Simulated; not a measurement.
# Bi8Y4I4O16, r2SCAN: a self-consistent calculation at fixed positions

Program: an electronic-structure code (development build), plane waves with its own PAW datasets. The cell is strained, with displaced atoms. It was generated, and needn't be a real material.

## Input

Lengths are in Å, energies in eV and positions fractional. Keys for the starting density, mixing and convergence are left out.

```yaml
crystal:
  lattice:
    - [7.545467, 3.710275, 0.121365]
    - [-0.127413, 7.675377, 0.134404]
    - [0.066368, 0.164691, 9.263616]
  atoms:
    - { symbol: Bi, position: [0.287979, 0.10473, 0.731131] }
    - { symbol: Bi, position: [0.241067, 0.655907, 0.754521] }
    - { symbol: Bi, position: [0.740788, 0.363677, 0.722578] }
    - { symbol: Bi, position: [0.754083, 0.866204, 0.768642] }
    - { symbol: Bi, position: [0.232994, 0.158208, 0.283083] }
    - { symbol: Bi, position: [0.257675, 0.62672, 0.266921] }
    - { symbol: Bi, position: [0.741151, 0.385637, 0.267514] }
    - { symbol: Bi, position: [0.746048, 0.858237, 0.272906] }
    - { symbol: "Y", position: [0.011811, 0.995614, 0.98809] }
    - { symbol: "Y", position: [0.98727, 0.498919, 0.023543] }
    - { symbol: "Y", position: [0.497438, 0.253005, 0.020908] }
    - { symbol: "Y", position: [0.491111, 0.733114, 0.979614] }
    - { symbol: I, position: [0.016098, 0.000331, 0.497361] }
    - { symbol: I, position: [0.979311, 0.511179, 0.497607] }
    - { symbol: I, position: [0.485162, 0.279633, 0.479496] }
    - { symbol: I, position: [0.507173, 0.752719, 0.483107] }
    - { symbol: O, position: [0.22452, 0.386847, 0.843238] }
    - { symbol: O, position: [0.251429, 0.901377, 0.835165] }
    - { symbol: O, position: [0.741824, 0.144935, 0.862517] }
    - { symbol: O, position: [0.751455, 0.658497, 0.865183] }
    - { symbol: O, position: [0.980397, 0.250838, 0.879052] }
    - { symbol: O, position: [0.974331, 0.760481, 0.855149] }
    - { symbol: O, position: [0.514158, 0.982976, 0.865804] }
    - { symbol: O, position: [0.508886, 0.476376, 0.86976] }
    - { symbol: O, position: [0.273938, 0.384939, 0.159248] }
    - { symbol: O, position: [0.261735, 0.857929, 0.143366] }
    - { symbol: O, position: [0.728796, 0.109952, 0.163366] }
    - { symbol: O, position: [0.738532, 0.641301, 0.118608] }
    - { symbol: O, position: [0.992528, 0.261847, 0.128536] }
    - { symbol: O, position: [0.96591, 0.760281, 0.121113] }
    - { symbol: O, position: [0.536131, 0.01518, 0.134376] }
    - { symbol: O, position: [0.521598, 0.497153, 0.148056] }
kpoints:
  mp_grid: { grid: [3, 3, 2], shift: [0.0, 0.0, 0.5] }
magnetization:
  spin_polarized: false
scf:
  occupations: { method: fermi_dirac }
  lower_state_search: "off"
hamiltonian:
  pseudopotentials: { kind: paw }
  xc: r2scan
basis:
  ecutwfc: 500
```

## Result

- Free energy: -153948.4684 eV per cell, -4810.8896 eV per atom (its zero depends on the PAW datasets)
- Energy extrapolated to zero smearing: -153948.4677 eV per cell
- Valence electrons: 328
- k-points at the start of the run: 9
- Spin: not polarised

Electrons near each atom are the smooth valence density's integral over a sphere (radii in Å: Bi 1.40, Y 1.40, I 1.40, O 0.95). The spheres may overlap, only waves up to 11 Å⁻¹ are summed, and the values aren't ionic charges.

| Atom | Electrons |
|---|---|
| Bi 1 | 12.95 |
| Bi 2 | 12.81 |
| Bi 3 | 12.72 |
| Bi 4 | 13.79 |
| Bi 5 | 12.59 |
| Bi 6 | 12.85 |
| Bi 7 | 12.85 |
| Bi 8 | 12.95 |
| Y 9 | 9.05 |
| Y 10 | 9.32 |
| Y 11 | 9.35 |
| Y 12 | 9.14 |
| I 13 | 15.17 |
| I 14 | 15.18 |
| I 15 | 15.20 |
| I 16 | 15.20 |
| O 17 | 5.67 |
| O 18 | 5.94 |
| O 19 | 5.78 |
| O 20 | 5.95 |
| O 21 | 5.71 |
| O 22 | 5.91 |
| O 23 | 5.86 |
| O 24 | 5.77 |
| O 25 | 5.83 |
| O 26 | 5.73 |
| O 27 | 5.75 |
| O 28 | 5.79 |
| O 29 | 5.77 |
| O 30 | 5.76 |
| O 31 | 5.79 |
| O 32 | 5.84 |

Long-wave Fourier components of the smooth valence density, as the integral over the cell of the density times exp(-iG·r), in electrons:

| h k l | d, Å | Re | Im |
|---|---|---|---|
| 0 0 1 | 9.258 | 25.7 | -4.63 |
| 1 0 0 | 7.605 | -5.05 | 5.97 |
| 0 1 0 | 6.942 | -2.92 | 4.47 |
| 1 1 0 | 6.756 | -1.09 | -0.65 |
| 1 0 1 | 5.921 | 1.45 | 10.2 |
| 1 0 -1 | 5.834 | -1.37 | 3.52 |
| 0 1 1 | 5.623 | -3.67 | 13.4 |
| 1 1 1 | 5.560 | 2.14 | 8.27 |
| 0 1 -1 | 5.488 | 7.52 | -5.20 |
| 1 1 -1 | 5.361 | -4.54 | 3.15 |
| 0 0 2 | 4.629 | -17.8 | 15.0 |
| 1 -1 0 | 4.297 | 5.38 | -6.33 |
| 2 1 0 | 4.165 | -4.16 | -10.5 |
| 1 0 2 | 3.981 | 6.23 | 0.16 |

This state isn't known to be the ground state.
